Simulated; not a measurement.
# Se8Sr4Sn2, PBE: a self-consistent calculation at fixed positions

Program: an electronic-structure code (development build), plane waves with its own PAW datasets. The cell is a slab in vacuum. It was generated, and needn't be a real material.

## Input

Lengths are in Å, energies in eV and positions fractional. Keys for the starting density, mixing and convergence are left out.

```yaml
crystal:
  lattice:
    - [6.808901, 0.0, 0.0]
    - [-2.316628, 6.33898, 0.0]
    - [0.0, 0.0, 19.044541]
  atoms:
    - { symbol: Se, position: [0.139328, 0.587341, 0.058094] }
    - { symbol: Se, position: [0.524194, 0.110096, 0.122074] }
    - { symbol: Se, position: [0.109768, 0.581037, 0.395877] }
    - { symbol: Se, position: [0.59989, 0.147678, 0.340966] }
    - { symbol: Sr, position: [0.367182, 0.761682, 0.217476] }
    - { symbol: Sr, position: [0.709127, 0.33616, 0.531771] }
    - { symbol: Se, position: [0.852793, 0.680613, 0.232303] }
    - { symbol: Se, position: [0.650325, 0.792508, 0.522366] }
    - { symbol: Sn, position: [0.755421, 0.319332, 0.235022] }
    - { symbol: Sn, position: [0.2921, 0.771275, 0.519501] }
    - { symbol: Se, position: [0.085233, 0.22329, 0.246779] }
    - { symbol: Se, position: [0.230993, 0.091515, 0.51461] }
    - { symbol: Sr, position: [0.933285, 0.962152, 0.368216] }
    - { symbol: Sr, position: [0.973853, 0.967303, 0.078668] }
kpoints:
  mp_grid: { grid: [3, 3, 1], shift: [0.0, 0.0, 0.0] }
magnetization:
  spin_polarized: false
scf:
  occupations: { method: fermi_dirac }
  lower_state_search: "off"
hamiltonian:
  pseudopotentials: { kind: paw }
  xc: pbe
basis:
  ecutwfc: 420
```

## Result

- Free energy: -69989.7878 eV per cell, -4999.2706 eV per atom (its zero depends on the PAW datasets)
- Energy extrapolated to zero smearing: -69989.6419 eV per cell
- Valence electrons: 196
- k-points at the start of the run: 5
- Spin: not polarised

Electrons near each atom are the smooth valence density's integral over a sphere (radii in Å: Se 1.40, Sr 1.40, Sn 1.40). The spheres may overlap, only waves up to 11 Å⁻¹ are summed, and the values aren't ionic charges.

| Atom | Electrons |
|---|---|
| Se 1 | 14.78 |
| Se 2 | 14.93 |
| Se 3 | 14.86 |
| Se 4 | 15.12 |
| Sr 5 | 7.96 |
| Sr 6 | 7.90 |
| Se 7 | 15.18 |
| Se 8 | 15.06 |
| Sn 9 | 12.48 |
| Sn 10 | 12.38 |
| Se 11 | 15.04 |
| Se 12 | 15.10 |
| Sr 13 | 8.01 |
| Sr 14 | 7.88 |

Long-wave Fourier components of the smooth valence density, as its integral over the cell times exp(-iG·r), in electrons:

| h k l | d, Å | Re | Im |
|---|---|---|---|
| 0 0 1 | 19.044 | -42.2 | -99.0 |
| 0 0 2 | 9.522 | 13.3 | -18.9 |
| 1 0 0 | 6.395 | 13.8 | -1.91 |
| 0 0 3 | 6.348 | -34.8 | 12.7 |
| 0 1 0 | 6.339 | 15.5 | 4.50 |
| 1 0 1 | 6.062 | 21.5 | -16.7 |
| 1 0 -1 | 6.062 | -2.38 | 18.1 |
| 0 1 1 | 6.015 | -24.4 | -11.2 |
| 0 1 -1 | 6.015 | 1.45 | -5.39 |
| 1 -1 0 | 5.555 | -37.8 | -8.57 |
| 1 -1 1 | 5.333 | -10.5 | 25.2 |
| 1 -1 -1 | 5.333 | 1.27 | -23.4 |
| 1 0 2 | 5.309 | -13.3 | -18.7 |
| 1 0 -2 | 5.309 | -6.80 | -41.9 |

This state isn't known to be the ground state.
